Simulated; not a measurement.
# Br3IO2, a composed functional: a self-consistent calculation at fixed positions

Program: an electronic-structure code (development build), plane waves with its own PAW datasets. The cell is a crystal's, with a point defect. It was generated, and needn't be a real material.

## Input

Lengths are in Å, energies in eV and positions fractional. Keys for the starting density, mixing and convergence are left out.

```yaml
crystal:
  lattice:
    - [3.922089, 0.097025, 0.079525]
    - [0.086529, 3.461189, -0.065592]
    - [0.169873, -0.157105, 8.69967]
  atoms:
    - { symbol: Br, position: [0.96217, 0.558789, 0.128327] }
    - { symbol: I, position: [0.500204, 0.97642, 0.907553] }
    - { symbol: O, position: [0.965665, 0.0727, 0.002657] }
    - { symbol: O, position: [0.485457, 0.574711, 0.00485] }
    - { symbol: Br, position: [0.963061, 0.972511, 0.324749] }
    - { symbol: Br, position: [0.501405, 0.506369, 0.683469] }
kpoints:
  mp_grid: { grid: [5, 5, 2], shift: [0.0, 0.0, 0.0] }
magnetization:
  spin_polarized: false
scf:
  occupations: { method: gaussian, width: 0.0822 }
  lower_state_search: "off"
hamiltonian:
  pseudopotentials: { kind: paw }
  xc: { exchange: { slater: 0.35, rpw86: 0.65 }, correlation: vwn5 }
basis:
  ecutwfc: 420
```

## Result

- Free energy: -17063.4681 eV per cell, -2843.9114 eV per atom (its zero depends on the PAW datasets)
- Energy extrapolated to zero smearing: -17063.4637 eV per cell
- Valence electrons: 50
- k-points at the start of the run: 26
- Spin: not polarised

Electrons near each atom are the smooth valence density's integral over a sphere (radii in Å: Br 1.40, I 1.40, O 0.95). The spheres may overlap, only waves up to 11 Å⁻¹ are summed, and the values aren't ionic charges.

| Atom | Electrons |
|---|---|
| Br 1 | 6.67 |
| I 2 | 16.12 |
| O 3 | 5.78 |
| O 4 | 6.09 |
| Br 5 | 6.27 |
| Br 6 | 6.21 |

Long-wave Fourier components of the smooth valence density, as its integral over the cell times exp(-iG·r), in electrons:

| h k l | d, Å | Re | Im |
|---|---|---|---|
| 0 0 1 | 8.690 | 23.5 | 3.94 |
| 0 0 2 | 4.345 | 9.38 | 7.00 |
| 1 0 0 | 3.916 | -8.39 | 2.52 |
| 1 0 1 | 3.627 | -5.95 | -14.7 |
| 1 0 -1 | 3.516 | -8.50 | 15.8 |
| 0 1 0 | 3.456 | 7.58 | 3.72 |
| 0 1 -1 | 3.255 | 6.13 | -0.35 |
| 0 1 1 | 3.170 | 6.80 | 3.91 |
| 1 0 2 | 2.970 | -3.68 | -7.31 |
| 0 0 3 | 2.897 | 10.2 | 6.79 |
| 1 0 -2 | 2.851 | -3.83 | 7.31 |
| 0 1 -2 | 2.757 | 4.50 | -14.2 |
| 1 1 0 | 2.659 | 1.04 | -2.77 |
| 0 1 2 | 2.655 | 3.27 | 14.2 |

This state isn't known to be the ground state.
